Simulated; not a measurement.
# BrClPd3S3, r2SCAN: a self-consistent calculation at fixed positions

Program: an electronic-structure code (development build), plane waves with its own PAW datasets. The cell is a known structure type with other elements put in, then strained and with its atoms displaced. It was generated, and needn't be a real material.

## Input

Lengths are in Å, energies in eV and positions fractional. Keys for the starting density, mixing and convergence are left out.

```yaml
crystal:
  lattice:
    - [3.700356, 2.176822, 3.492354]
    - [-3.648858, 2.13941, 3.460619]
    - [-0.006651, -4.288953, 3.459769]
  atoms:
    - { symbol: Br, position: [0.231096, 0.248907, 0.253477] }
    - { symbol: Cl, position: [0.562832, 0.548515, 0.570435] }
    - { symbol: Pd, position: [0.764228, 0.207342, 0.759722] }
    - { symbol: Pd, position: [0.786411, 0.764749, 0.206288] }
    - { symbol: Pd, position: [0.202908, 0.765593, 0.777199] }
    - { symbol: S, position: [0.981183, 0.461759, 0.96737] }
    - { symbol: S, position: [0.952136, 0.005087, 0.464034] }
    - { symbol: S, position: [0.480098, 0.978581, 0.99345] }
kpoints:
  mp_grid: { grid: [4, 4, 4], shift: [0.5, 0.0, 0.5] }
magnetization:
  spin_polarized: false
scf:
  occupations: { method: methfessel_paxton, width: 0.0102 }
  lower_state_search: "off"
hamiltonian:
  pseudopotentials: { kind: paw }
  xc: r2scan
basis:
  ecutwfc: 500
```

## Result

- Free energy: -27549.5234 eV per cell, -3443.6904 eV per atom (its zero depends on the PAW datasets)
- Energy extrapolated to zero smearing: -27549.5234 eV per cell
- Valence electrons: 86
- k-points at the start of the run: 32
- Spin: not polarised

Electrons near each atom are the smooth valence density's integral over a sphere (radii in Å: Br 1.40, Cl 1.28, Pd 1.40, S 1.32). The spheres may overlap, only waves up to 11 Å⁻¹ are summed, and the values aren't ionic charges.

| Atom | Electrons |
|---|---|
| Br 1 | 6.18 |
| Cl 2 | 6.33 |
| Pd 3 | 17.60 |
| Pd 4 | 17.42 |
| Pd 5 | 17.29 |
| S 6 | 5.51 |
| S 7 | 5.55 |
| S 8 | 5.43 |

Long-wave Fourier components of the smooth valence density, as its integral over the cell times exp(-iG·r), in electrons:

| h k l | d, Å | Re | Im |
|---|---|---|---|
| 1 0 0 | 5.485 | 9.27 | 14.1 |
| 0 0 1 | 5.469 | 7.26 | 13.2 |
| 0 1 0 | 5.414 | 6.43 | 11.9 |
| 1 1 0 | 4.061 | 10.3 | 4.85 |
| 1 0 1 | 4.037 | 9.80 | -0.70 |
| 0 1 1 | 4.022 | 9.99 | 4.32 |
| 1 0 -1 | 3.726 | -5.58 | -0.07 |
| 0 1 -1 | 3.694 | -6.94 | 3.26 |
| 1 -1 0 | 3.674 | -7.07 | -0.68 |
| 1 1 1 | 3.471 | -11.8 | 41.4 |
| 1 1 -1 | 3.084 | -10.5 | -35.4 |
| 1 -1 -1 | 3.056 | -9.58 | 34.3 |
| 1 -1 1 | 3.044 | -10.8 | -36.5 |
| 2 0 0 | 2.742 | -23.4 | 0.17 |

This state isn't known to be the ground state.
